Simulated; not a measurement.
# Cu2P2, PBE +U: a self-consistent calculation at fixed positions

Program: an electronic-structure code (development build), plane waves with its own PAW datasets. The cell is a known structure type with other elements put in, at an estimated volume. It was generated, and needn't be a real material.

## Input

Lengths are in Å, energies in eV and positions fractional. Keys for the starting density, mixing and convergence are left out.

```yaml
crystal:
  lattice:
    - [2.67817087, 2.67817087, 0.0]
    - [-2.67817087, 2.67817087, 0.0]
    - [0.0, 0.0, 5.35634173]
  atoms:
    - { symbol: Cu, position: [0.0, 0.0, 0.0], spin: 2.0 }
    - { symbol: Cu, position: [0.5, 0.5, 0.5], spin: 2.0 }
    - { symbol: P, position: [0.5, 0.0, 0.25] }
    - { symbol: P, position: [0.0, 0.5, 0.75] }
kpoints:
  mp_grid: { grid: [5, 5, 4], shift: [0.5, 0.5, 0.0] }
magnetization:
  spin_polarized: true
scf:
  occupations: { method: fermi_dirac, width: 0.0522 }
hamiltonian:
  pseudopotentials: { kind: paw }
  xc: pbe
  hubbard:
    projectors: all-electron-ortho-atomic
    sites: [{ species: Cu, l: d, u_eff: 4.48 }]
basis:
  ecutwfc: 420
```

## Result

- Free energy: -14758.9693 eV per cell, -3689.7423 eV per atom (its zero depends on the PAW datasets)
- Energy extrapolated to zero smearing: -14758.9468 eV per cell
- Valence electrons: 48
- k-points at the start of the run: 18
- Spin: collinear, with every site's spin moment under 0.01 μB

Electrons near each atom are the smooth valence density's integral over a sphere (radii in Å: Cu 1.40, P 1.39). The spheres may overlap, only waves up to 11 Å⁻¹ are summed, and the values aren't ionic charges.

| Atom | Electrons |
|---|---|
| Cu 1 | 18.79 |
| Cu 2 | 18.79 |
| P 3 | 4.33 |
| P 4 | 4.33 |

Long-wave Fourier components of the smooth valence density, as its integral over the cell times exp(-iG·r), in electrons:

| h k l | d, Å | Re | Im |
|---|---|---|---|
| 0 1 1 | 3.092 | 29.5 | -3.59 |
| 0 1 -1 | 3.092 | 29.5 | 3.59 |
| 1 0 1 | 3.092 | 29.5 | 3.59 |
| 1 0 -1 | 3.092 | 29.5 | -3.59 |
| 1 1 0 | 2.678 | 25.0 | 0.00 |
| 1 -1 0 | 2.678 | 25.0 | 0.00 |
| 0 0 2 | 2.678 | 25.0 | 0.00 |
| 0 2 0 | 1.894 | 22.1 | 0.00 |
| 2 0 0 | 1.894 | 22.1 | 0.00 |
| 1 1 2 | 1.894 | 22.1 | 0.00 |
| 1 1 -2 | 1.894 | 22.1 | 0.00 |
| 1 -1 2 | 1.894 | 22.1 | 0.00 |
| 1 -1 -2 | 1.894 | 22.1 | 0.00 |
| 1 2 1 | 1.615 | 18.6 | -0.23 |

This state isn't known to be the ground state.
